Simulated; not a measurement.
# Li2S2O6F2, PBE: a self-consistent calculation at fixed positions

Program: an electronic-structure code (development build), plane waves with its own PAW datasets. The cell matches entry 2106468 of the Crystallography Open Database, at 1.002 times its volume per atom.

## Input

Lengths are in Å, energies in eV and positions fractional. Keys for the starting density, mixing and convergence are left out.

```yaml
crystal:
  lattice:
    - [4.272114, 3.811886, 0.0]
    - [4.272114, -3.811886, 0.0]
    - [0.0, 0.0, -4.982465]
  atoms:
    - { symbol: Li, position: [0.1947, 0.8053, 0.0] }
    - { symbol: Li, position: [0.8053, 0.1947, 0.0] }
    - { symbol: S, position: [0.2913, 0.2913, 0.7285] }
    - { symbol: S, position: [0.7087, 0.7087, 0.2715] }
    - { symbol: O, position: [0.5323, 0.2129, 0.7792] }
    - { symbol: O, position: [0.7871, 0.4677, 0.2208] }
    - { symbol: O, position: [0.4677, 0.7871, 0.2208] }
    - { symbol: O, position: [0.2129, 0.5323, 0.7792] }
    - { symbol: F, position: [0.2744, 0.2744, 0.4173] }
    - { symbol: F, position: [0.7256, 0.7256, 0.5827] }
    - { symbol: O, position: [0.131, 0.131, 0.8278] }
    - { symbol: O, position: [0.869, 0.869, 0.1722] }
kpoints:
  mp_grid: { grid: [3, 3, 4], shift: [0.0, 0.0, 0.0] }
magnetization:
  spin_polarized: false
scf:
  occupations: { method: fermi_dirac }
  lower_state_search: "off"
hamiltonian:
  pseudopotentials: { kind: paw }
  xc: pbe
basis:
  ecutwfc: 420
```

## Result

- Free energy: -7235.8155 eV per cell, -602.9846 eV per atom (its zero depends on the PAW datasets)
- Energy extrapolated to zero smearing: -7235.8155 eV per cell
- Valence electrons: 68
- k-points at the start of the run: 14
- Spin: not polarised

Electrons near each atom are the smooth valence density's integral over a sphere (radii in Å: Li 1.40, S 1.32, O 0.95, F 0.96). The spheres may overlap, only waves up to 11 Å⁻¹ are summed, and the values aren't ionic charges.

| Atom | Electrons |
|---|---|
| Li 1 | 3.39 |
| Li 2 | 3.39 |
| S 3 | 10.50 |
| S 4 | 10.50 |
| O 5 | 6.01 |
| O 6 | 6.01 |
| O 7 | 6.01 |
| O 8 | 6.01 |
| F 9 | 6.83 |
| F 10 | 6.83 |
| O 11 | 5.98 |
| O 12 | 5.98 |

Long-wave Fourier components of the smooth valence density, as its integral over the cell times exp(-iG·r), in electrons:

| h k l | d, Å | Re | Im |
|---|---|---|---|
| 0 1 0 | 5.689 | -3.37 | 0.00 |
| 1 0 0 | 5.689 | -3.37 | 0.00 |
| 0 0 1 | 4.982 | 1.60 | 0.00 |
| 1 1 0 | 4.272 | -14.9 | 0.00 |
| 1 -1 0 | 3.812 | 16.5 | 0.00 |
| 0 1 1 | 3.748 | 19.1 | 0.00 |
| 0 1 -1 | 3.748 | -9.21 | 0.00 |
| 1 0 1 | 3.748 | 19.1 | 0.00 |
| 1 0 -1 | 3.748 | -9.21 | 0.00 |
| 1 1 1 | 3.243 | 2.11 | 0.00 |
| 1 1 -1 | 3.243 | 24.2 | 0.00 |
| 1 -1 1 | 3.027 | -9.96 | 0.00 |
| 1 -1 -1 | 3.027 | -9.96 | 0.00 |
| 0 2 0 | 2.844 | -16.6 | 0.00 |

This state isn't known to be the ground state.
